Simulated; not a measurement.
# Mg2W2O6, r2SCAN +U: a self-consistent calculation at fixed positions

Program: an electronic-structure code (development build), plane waves with its own PAW datasets. The cell is a known structure type with other elements put in, at an estimated volume. It was generated, and needn't be a real material.

## Input

Lengths are in Å, energies in eV and positions fractional. Keys for the starting density, mixing and convergence are left out.

```yaml
crystal:
  lattice:
    - [2.59308459, 4.49135377, 0.0]
    - [-2.59308459, 4.49135377, 0.0]
    - [-2.59308459, 1.4971142, 4.75312822]
  atoms:
    - { symbol: Mg, position: [0.35986, 0.28028, 0.07958] }
    - { symbol: Mg, position: [0.64014, 0.71972, 0.92042] }
    - { symbol: W, position: [0.1459, 0.7082, 0.4377] }
    - { symbol: W, position: [0.8541, 0.2918, 0.5623] }
    - { symbol: O, position: [0.5649, 0.21076, 0.73725] }
    - { symbol: O, position: [0.22434, 0.82765, 0.73725] }
    - { symbol: O, position: [0.94801, 0.48709, 0.73725] }
    - { symbol: O, position: [0.4351, 0.78924, 0.26275] }
    - { symbol: O, position: [0.77566, 0.17235, 0.26275] }
    - { symbol: O, position: [0.05199, 0.51291, 0.26275] }
kpoints:
  mp_grid: { grid: [4, 5, 4], shift: [0.5, 0.5, 0.0] }
magnetization:
  spin_polarized: false
scf:
  occupations: { method: fermi_dirac }
  lower_state_search: "off"
hamiltonian:
  pseudopotentials: { kind: paw }
  xc: r2scan
  hubbard:
    projectors: all-electron-ortho-atomic
    sites: [{ species: W, l: d, u_eff: 1.09 }]
basis:
  ecutwfc: 500
```

## Result

- Free energy: -28061.9134 eV per cell, -2806.1913 eV per atom (its zero depends on the PAW datasets)
- Energy extrapolated to zero smearing: -28061.8309 eV per cell
- Valence electrons: 84
- k-points at the start of the run: 40
- Spin: not polarised

Electrons near each atom are the smooth valence density's integral over a sphere (radii in Å: Mg 1.40, W 1.40, O 0.95). The spheres may overlap, only waves up to 11 Å⁻¹ are summed, and the values aren't ionic charges.

| Atom | Electrons |
|---|---|
| Mg 1 | 9.33 |
| Mg 2 | 9.33 |
| W 3 | 13.17 |
| W 4 | 13.17 |
| O 5 | 5.85 |
| O 6 | 5.85 |
| O 7 | 5.85 |
| O 8 | 5.85 |
| O 9 | 5.85 |
| O 10 | 5.85 |

Eigenvalues of the Hubbard occupation matrices (for one spin):

- W 3 5d: 0.32 0.32 0.43 0.43 0.59
- W 4 5d: 0.32 0.32 0.43 0.43 0.59

Long-wave Fourier components of the smooth valence density, as its integral over the cell times exp(-iG·r), in electrons:

| h k l | d, Å | Re | Im |
|---|---|---|---|
| 0 0 1 | 4.753 | -7.05 | 0.00 |
| 1 1 0 | 4.284 | 3.66 | 0.00 |
| 0 1 1 | 4.284 | 3.66 | 0.00 |
| 1 0 0 | 4.284 | 3.66 | 0.00 |
| 1 0 -1 | 3.800 | -10.5 | 0.00 |
| 1 1 1 | 3.800 | -10.5 | 0.00 |
| 0 1 0 | 3.800 | -10.5 | 0.00 |
| 1 1 -1 | 2.792 | -22.0 | 0.00 |
| 0 1 2 | 2.792 | -22.0 | 0.00 |
| 1 0 1 | 2.792 | -22.0 | 0.00 |
| 2 1 0 | 2.593 | 13.8 | 0.00 |
| 1 2 1 | 2.593 | 13.8 | 0.00 |
| 1 -1 -1 | 2.593 | 13.8 | 0.00 |
| 1 0 -2 | 2.408 | 1.45 | 0.00 |

This state isn't known to be the ground state.
